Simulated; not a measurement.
# Pd4Ga4, r2SCAN: a self-consistent calculation at fixed positions

Program: an electronic-structure code (development build), plane waves with its own PAW datasets. The cell is a known structure type with other elements put in, at an estimated volume. It was generated, and needn't be a real material.

## Input

Lengths are in Å, energies in eV and positions fractional. Keys for the starting density, mixing and convergence are left out.

```yaml
crystal:
  lattice:
    - [6.203655, 0.0, 0.0]
    - [0.0, 6.077584, 0.0]
    - [0.0, 0.0, 3.317603]
  atoms:
    - { symbol: Pd, position: [0.184, 0.01, 0.25] }
    - { symbol: Pd, position: [0.816, 0.99, 0.75] }
    - { symbol: Pd, position: [0.684, 0.49, 0.75] }
    - { symbol: Pd, position: [0.316, 0.51, 0.25] }
    - { symbol: Ga, position: [0.59, 0.195, 0.25] }
    - { symbol: Ga, position: [0.41, 0.805, 0.75] }
    - { symbol: Ga, position: [0.09, 0.305, 0.75] }
    - { symbol: Ga, position: [0.91, 0.695, 0.25] }
kpoints:
  mp_grid: { grid: [3, 3, 5], shift: [0.0, 0.5, 0.0] }
magnetization:
  spin_polarized: false
scf:
  occupations: { method: methfessel_paxton, width: 0.0858 }
  lower_state_search: "off"
hamiltonian:
  pseudopotentials: { kind: paw }
  xc: r2scan
basis:
  ecutwfc: 500
```

## Result

- Free energy: -43108.0854 eV per cell, -5388.5107 eV per atom (its zero depends on the PAW datasets)
- Energy extrapolated to zero smearing: -43108.0857 eV per cell
- Valence electrons: 124
- k-points at the start of the run: 12
- Spin: not polarised

Electrons near each atom are the smooth valence density's integral over a sphere (radii in Å: Pd 1.40, Ga 1.40). The spheres may overlap, only waves up to 11 Å⁻¹ are summed, and the values aren't ionic charges.

| Atom | Electrons |
|---|---|
| Pd 1 | 17.58 |
| Pd 2 | 17.58 |
| Pd 3 | 17.58 |
| Pd 4 | 17.58 |
| Ga 5 | 12.25 |
| Ga 6 | 12.25 |
| Ga 7 | 12.25 |
| Ga 8 | 12.25 |

Long-wave Fourier components of the smooth valence density, as the integral over the cell of the density times exp(-iG·r), in electrons:

| h k l | d, Å | Re | Im |
|---|---|---|---|
| 1 1 0 | 4.341 | 11.1 | 0.00 |
| 1 -1 0 | 4.341 | 11.1 | 0.00 |
| 2 0 0 | 3.102 | -16.7 | 0.00 |
| 0 2 0 | 3.039 | 18.6 | 0.00 |
| 1 0 1 | 2.925 | -22.7 | 0.00 |
| 1 0 -1 | 2.925 | 22.7 | 0.00 |
| 2 1 0 | 2.763 | -31.4 | 0.00 |
| 2 -1 0 | 2.763 | 31.4 | 0.00 |
| 1 2 0 | 2.729 | 6.82 | 0.00 |
| 1 -2 0 | 2.729 | -6.82 | 0.00 |
| 1 1 1 | 2.636 | 25.6 | 0.00 |
| 1 1 -1 | 2.636 | -25.6 | 0.00 |
| 1 -1 1 | 2.636 | -25.6 | 0.00 |
| 1 -1 -1 | 2.636 | 25.6 | 0.00 |

This state isn't known to be the ground state.
